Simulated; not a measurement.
# PrCl6LiCs2, r2SCAN +U: a self-consistent calculation at fixed positions

Program: an electronic-structure code (development build), plane waves with its own PAW datasets. The cell is a known structure type with other elements put in, at an estimated volume. It was generated, and needn't be a real material.

## Input

Lengths are in Å, energies in eV and positions fractional. Keys for the starting density, mixing and convergence are left out.

```yaml
crystal:
  lattice:
    - [0.0, 5.28111311, 5.28111311]
    - [5.28111311, 0.0, 5.28111311]
    - [5.28111311, 5.28111311, 0.0]
  atoms:
    - { symbol: Pr, position: [0.0, 0.0, 0.0], spin: 2.0 }
    - { symbol: Cl, position: [0.74954, 0.25046, 0.25046] }
    - { symbol: Cl, position: [0.25046, 0.74954, 0.25046] }
    - { symbol: Cl, position: [0.25046, 0.74954, 0.74954] }
    - { symbol: Cl, position: [0.74954, 0.25046, 0.74954] }
    - { symbol: Cl, position: [0.25046, 0.25046, 0.74954] }
    - { symbol: Cl, position: [0.74954, 0.74954, 0.25046] }
    - { symbol: Li, position: [0.5, 0.5, 0.5] }
    - { symbol: Cs, position: [0.25, 0.25, 0.25] }
    - { symbol: Cs, position: [0.75, 0.75, 0.75] }
kpoints:
  mp_grid: { grid: [3, 3, 3], shift: [0.0, 0.0, 0.0] }
magnetization:
  spin_polarized: true
scf:
  occupations: { method: fermi_dirac }
hamiltonian:
  pseudopotentials: { kind: paw }
  xc: r2scan
  hubbard:
    projectors: all-electron-ortho-atomic
    sites: [{ species: Pr, l: f, u_eff: 5.29 }]
basis:
  ecutwfc: 500
```

## Result

- Free energy: -25050.5567 eV per cell, -2505.0557 eV per atom (its zero depends on the PAW datasets)
- Energy extrapolated to zero smearing: -25050.5567 eV per cell
- Valence electrons: 76
- k-points at the start of the run: 14 (the crystal's symmetry wasn't imposed)
- Spin: collinear
- Total spin moment of the cell: about 2.0 μB

Electrons near each atom are the smooth valence density's integral over a sphere (radii in Å: Pr 1.40, Cl 1.28, Li 1.40, Cs 1.40). The spheres may overlap, only waves up to 11 Å⁻¹ are summed, and the values aren't ionic charges. The spin moments are the program's own, from other spheres that don't overlap.

| Atom | Electrons | Spin moment, μB |
|---|---|---|
| Pr 1 | 10.41 | 1.96 |
| Cl 2 | 6.28 | -0.01 |
| Cl 3 | 6.28 | 0.00 |
| Cl 4 | 6.28 | -0.01 |
| Cl 5 | 6.28 | 0.00 |
| Cl 6 | 6.28 | -0.01 |
| Cl 7 | 6.28 | -0.01 |
| Li 8 | 2.48 | 0.00 |
| Cs 9 | 6.67 | 0.00 |
| Cs 10 | 6.67 | 0.00 |

Eigenvalues of the Hubbard occupation matrices (spin up; spin down):

- Pr 1 4f: 0.00 0.01 0.02 0.02 0.02 1.00 1.00; 0.00 0.01 0.01 0.01 0.02 0.02 0.02

Long-wave Fourier components of the smooth valence density, as its integral over the cell times exp(-iG·r), in electrons:

| h k l | d, Å | Re | Im |
|---|---|---|---|
| 0 0 1 | 6.098 | 7.53 | 0.00 |
| 0 1 0 | 6.098 | 7.53 | 0.00 |
| 1 0 0 | 6.098 | 7.53 | 0.00 |
| 1 1 1 | 6.098 | 7.53 | 0.00 |
| 0 1 1 | 5.281 | 11.0 | 0.00 |
| 1 0 1 | 5.281 | 11.0 | 0.00 |
| 1 1 0 | 5.281 | 11.0 | 0.00 |
| 0 1 -1 | 3.734 | 8.53 | 0.00 |
| 1 0 -1 | 3.734 | 8.56 | 0.00 |
| 1 1 2 | 3.734 | 8.53 | 0.00 |
| 1 2 1 | 3.734 | 8.56 | 0.00 |
| 1 -1 0 | 3.734 | 8.53 | 0.00 |
| 2 1 1 | 3.734 | 8.53 | 0.00 |
| 0 1 2 | 3.185 | 4.22 | 0.00 |

This state isn't known to be the ground state. An open f shell has many self-consistent states, and a run often ends in a higher one.
